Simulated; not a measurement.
# Na6S8Sb2, r2SCAN: a self-consistent calculation at fixed positions

Program: an electronic-structure code (development build), plane waves with its own PAW datasets. The cell is a slab in vacuum. It was generated, and needn't be a real material.

## Input

Lengths are in Å, energies in eV and positions fractional. Keys for the starting density, mixing and convergence are left out.

```yaml
crystal:
  lattice:
    - [7.324693, 0.0, 0.0]
    - [0.012672, 7.202311, 0.0]
    - [0.0, 0.0, 23.60471936]
  atoms:
    - { symbol: Na, position: [0.995377, 0.515839, 0.40013337] }
    - { symbol: Na, position: [0.499787, 0.998679, 0.36009748] }
    - { symbol: Na, position: [0.509808, 0.976405, 0.52244687] }
    - { symbol: Na, position: [0.024025, 0.489701, 0.55474268] }
    - { symbol: Na, position: [0.006284, 0.968237, 0.53491946] }
    - { symbol: Na, position: [0.491988, 0.495236, 0.38030227] }
    - { symbol: S, position: [0.217604, 0.159788, 0.4387652] }
    - { symbol: S, position: [0.207642, 0.788413, 0.63727572] }
    - { symbol: S, position: [0.799723, 0.815428, 0.44018346] }
    - { symbol: S, position: [0.859835, 0.197719, 0.63990252] }
    - { symbol: S, position: [0.721288, 0.317122, 0.48093991] }
    - { symbol: S, position: [0.708282, 0.681984, 0.59638761] }
    - { symbol: S, position: [0.302976, 0.675052, 0.48138375] }
    - { symbol: S, position: [0.358749, 0.284111, 0.59646881] }
    - { symbol: Sb, position: [0.00207, 0.99119, 0.38168426] }
    - { symbol: Sb, position: [0.515832, 0.4951, 0.53777095] }
kpoints:
  mp_grid: { grid: [3, 3, 1], shift: [0.5, 0.5, 0.0] }
magnetization:
  spin_polarized: false
scf:
  occupations: { method: fermi_dirac, width: 0.1047 }
  lower_state_search: "off"
hamiltonian:
  pseudopotentials: { kind: paw }
  xc: r2scan
efield:
  axis: 3
  dipole_correction: true
  amplitude: 0.092
basis:
  ecutwfc: 500
```

## Result

- Free energy: -29179.9985 eV per cell, -1823.7499 eV per atom (its zero depends on the PAW datasets)
- Energy extrapolated to zero smearing: -29179.7212 eV per cell
- Valence electrons: 132
- k-points at the start of the run: 5
- Spin: not polarised

Electrons near each atom are the smooth valence density's integral over a sphere (radii in Å: Na 1.40, S 1.32, Sb 1.40). The spheres may overlap, only waves up to 11 Å⁻¹ are summed, and the values aren't ionic charges.

| Atom | Electrons |
|---|---|
| Na 1 | 8.18 |
| Na 2 | 8.12 |
| Na 3 | 8.19 |
| Na 4 | 8.20 |
| Na 5 | 8.16 |
| Na 6 | 8.12 |
| S 7 | 5.26 |
| S 8 | 4.81 |
| S 9 | 5.30 |
| S 10 | 4.79 |
| S 11 | 5.29 |
| S 12 | 5.16 |
| S 13 | 5.28 |
| S 14 | 5.17 |
| Sb 15 | 13.10 |
| Sb 16 | 13.19 |

Long-wave Fourier components of the smooth valence density, as the integral over the cell of the density times exp(-iG·r), in electrons:

| h k l | d, Å | Re | Im |
|---|---|---|---|
| 0 0 1 | 23.605 | -111 | -8.32 |
| 0 0 2 | 11.802 | 60.1 | 10.2 |
| 0 0 3 | 7.868 | -8.19 | -2.75 |
| 1 0 0 | 7.325 | 0.40 | -0.06 |
| 0 1 0 | 7.202 | 0.08 | 3.36 |
| 1 0 1 | 6.996 | 0.81 | -1.85 |
| 1 0 -1 | 6.996 | 0.96 | 1.35 |
| 0 1 1 | 6.889 | 3.74 | -12.0 |
| 0 1 -1 | 6.889 | 2.03 | 5.81 |
| 1 0 2 | 6.224 | -4.01 | 6.17 |
| 1 0 -2 | 6.224 | -4.38 | -4.29 |
| 0 1 2 | 6.148 | -9.78 | 15.3 |
| 0 1 -2 | 6.148 | -7.55 | -10.6 |
| 0 0 4 | 5.901 | -20.8 | -12.1 |

This state isn't known to be the ground state.
